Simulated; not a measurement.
# F6CoSn, PBE: a self-consistent calculation at fixed positions

Program: an electronic-structure code (development build), plane waves with its own PAW datasets. The cell is a known structure type with other elements put in, then strained and with its atoms displaced. It was generated, and needn't be a real material.

## Input

Lengths are in Å, energies in eV and positions fractional. Keys for the starting density, mixing and convergence are left out.

```yaml
crystal:
  lattice:
    - [5.376222, 0.010396, 0.016473]
    - [-2.679108, 4.672577, 0.022242]
    - [-2.670458, 1.585364, 4.802375]
  atoms:
    - { symbol: F, position: [0.41367, 0.988953, 0.254317] }
    - { symbol: F, position: [0.00883, 0.191988, 0.240129] }
    - { symbol: F, position: [0.817849, 0.584714, 0.257557] }
    - { symbol: F, position: [0.570142, 0.018019, 0.749209] }
    - { symbol: F, position: [0.9829, 0.815785, 0.75913] }
    - { symbol: F, position: [0.186582, 0.414987, 0.748753] }
    - { symbol: Co, position: [0.511393, 0.494035, 0.491633] }
    - { symbol: Sn, position: [0.023743, 0.017853, 0.005513] }
kpoints:
  mp_grid: { grid: [4, 4, 4], shift: [0.0, 0.5, 0.0] }
magnetization:
  spin_polarized: false
scf:
  occupations: { method: fermi_dirac }
  lower_state_search: "off"
hamiltonian:
  pseudopotentials: { kind: paw }
  xc: pbe
basis:
  ecutwfc: 420
```

## Result

- Free energy: -15996.8952 eV per cell, -1999.6119 eV per atom (its zero depends on the PAW datasets)
- Energy extrapolated to zero smearing: -15996.6951 eV per cell
- Valence electrons: 73
- k-points at the start of the run: 32
- Spin: not polarised

Electrons near each atom are the smooth valence density's integral over a sphere (radii in Å: F 0.96, Co 1.39, Sn 1.40). The spheres may overlap, only waves up to 11 Å⁻¹ are summed, and the values aren't ionic charges.

| Atom | Electrons |
|---|---|
| F 1 | 6.69 |
| F 2 | 6.65 |
| F 3 | 6.63 |
| F 4 | 6.61 |
| F 5 | 6.65 |
| F 6 | 6.68 |
| Co 7 | 15.42 |
| Sn 8 | 12.57 |

Long-wave Fourier components of the smooth valence density, as the integral over the cell of the density times exp(-iG·r), in electrons:

| h k l | d, Å | Re | Im |
|---|---|---|---|
| 0 0 1 | 4.800 | -3.72 | -1.09 |
| 1 0 0 | 4.457 | 2.45 | -0.79 |
| 0 1 0 | 4.432 | 2.43 | -2.08 |
| 1 -1 -1 | 4.430 | 2.86 | 2.25 |
| 0 1 1 | 3.946 | 19.5 | -0.06 |
| 1 -1 0 | 3.906 | 18.9 | -2.43 |
| 1 0 -1 | 3.897 | 19.3 | -2.45 |
| 1 0 1 | 2.867 | 24.2 | -2.16 |
| 1 -1 -2 | 2.849 | 21.3 | -1.74 |
| 0 1 -1 | 2.835 | 23.4 | -1.12 |
| 1 1 0 | 2.702 | 5.11 | -2.45 |
| 1 -2 -1 | 2.693 | 5.99 | -1.83 |
| 2 -1 -1 | 2.688 | 4.99 | -5.57 |
| 0 1 2 | 2.467 | -10.8 | -2.64 |

This state isn't known to be the ground state. Spin polarisation was switched off, and a magnetic state may lie much lower.
